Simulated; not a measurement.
# V4O4, a composed functional: a self-consistent calculation at fixed positions

Program: an electronic-structure code (development build), plane waves with its own PAW datasets. The cell is disordered. It was generated, and needn't be a real material.

## Input

Lengths are in Å, energies in eV and positions fractional. Keys for the starting density, mixing and convergence are left out.

```yaml
crystal:
  lattice:
    - [5.584579, 0.307535, -0.223818]
    - [-0.894148, 3.83714, 2.162412]
    - [-0.392102, -0.829484, 3.429206]
  atoms:
    - { symbol: V, position: [0.673399, 0.630041, 0.641332] }
    - { symbol: V, position: [0.488916, 0.017901, 0.964785] }
    - { symbol: V, position: [0.893776, 0.199111, 0.513654] }
    - { symbol: V, position: [0.243691, 0.48517, 0.902946] }
    - { symbol: O, position: [0.849027, 0.917788, 0.122342] }
    - { symbol: O, position: [0.238053, 0.987469, 0.466442] }
    - { symbol: O, position: [0.585174, 0.39635, 0.205764] }
    - { symbol: O, position: [0.011308, 0.651881, 0.182677] }
kpoints:
  mp_grid: { grid: [4, 4, 5], shift: [0.0, 0.0, 0.5] }
magnetization:
  spin_polarized: false
scf:
  occupations: { method: fermi_dirac }
  lower_state_search: "off"
hamiltonian:
  pseudopotentials: { kind: paw }
  xc: { exchange: r2scan, correlation: pbe }
basis:
  ecutwfc: 500
```

## Result

- Free energy: -13936.2486 eV per cell, -1742.0311 eV per atom (its zero depends on the PAW datasets)
- Energy extrapolated to zero smearing: -13936.1353 eV per cell
- Valence electrons: 76
- k-points at the start of the run: 42
- Spin: not polarised

Electrons near each atom are the smooth valence density's integral over a sphere (radii in Å: V 1.40, O 0.95). The spheres may overlap, only waves up to 11 Å⁻¹ are summed, and the values aren't ionic charges.

| Atom | Electrons |
|---|---|
| V 1 | 12.46 |
| V 2 | 12.39 |
| V 3 | 12.45 |
| V 4 | 12.22 |
| O 5 | 5.75 |
| O 6 | 5.60 |
| O 7 | 5.80 |
| O 8 | 5.68 |

Long-wave Fourier components of the smooth valence density, as its integral over the cell times exp(-iG·r), in electrons:

| h k l | d, Å | Re | Im |
|---|---|---|---|
| 1 0 0 | 5.476 | -2.83 | 6.17 |
| 0 1 0 | 4.268 | -1.23 | -0.35 |
| 1 -1 0 | 3.604 | 0.15 | 2.87 |
| 0 0 1 | 3.376 | 3.31 | 1.98 |
| 1 1 0 | 3.170 | -1.97 | 0.26 |
| 0 1 1 | 3.078 | -2.48 | -0.66 |
| 1 0 -1 | 3.040 | -11.8 | -3.55 |
| 1 -1 -1 | 2.952 | 2.39 | -0.49 |
| 2 0 0 | 2.738 | -1.98 | 0.57 |
| 1 0 1 | 2.732 | -6.96 | -15.0 |
| 1 1 1 | 2.476 | -5.39 | 16.4 |
| 2 -1 0 | 2.456 | 1.07 | 16.6 |
| 0 1 -1 | 2.359 | -0.49 | 7.82 |
| 2 -1 -1 | 2.290 | 23.4 | -9.00 |

This state isn't known to be the ground state.
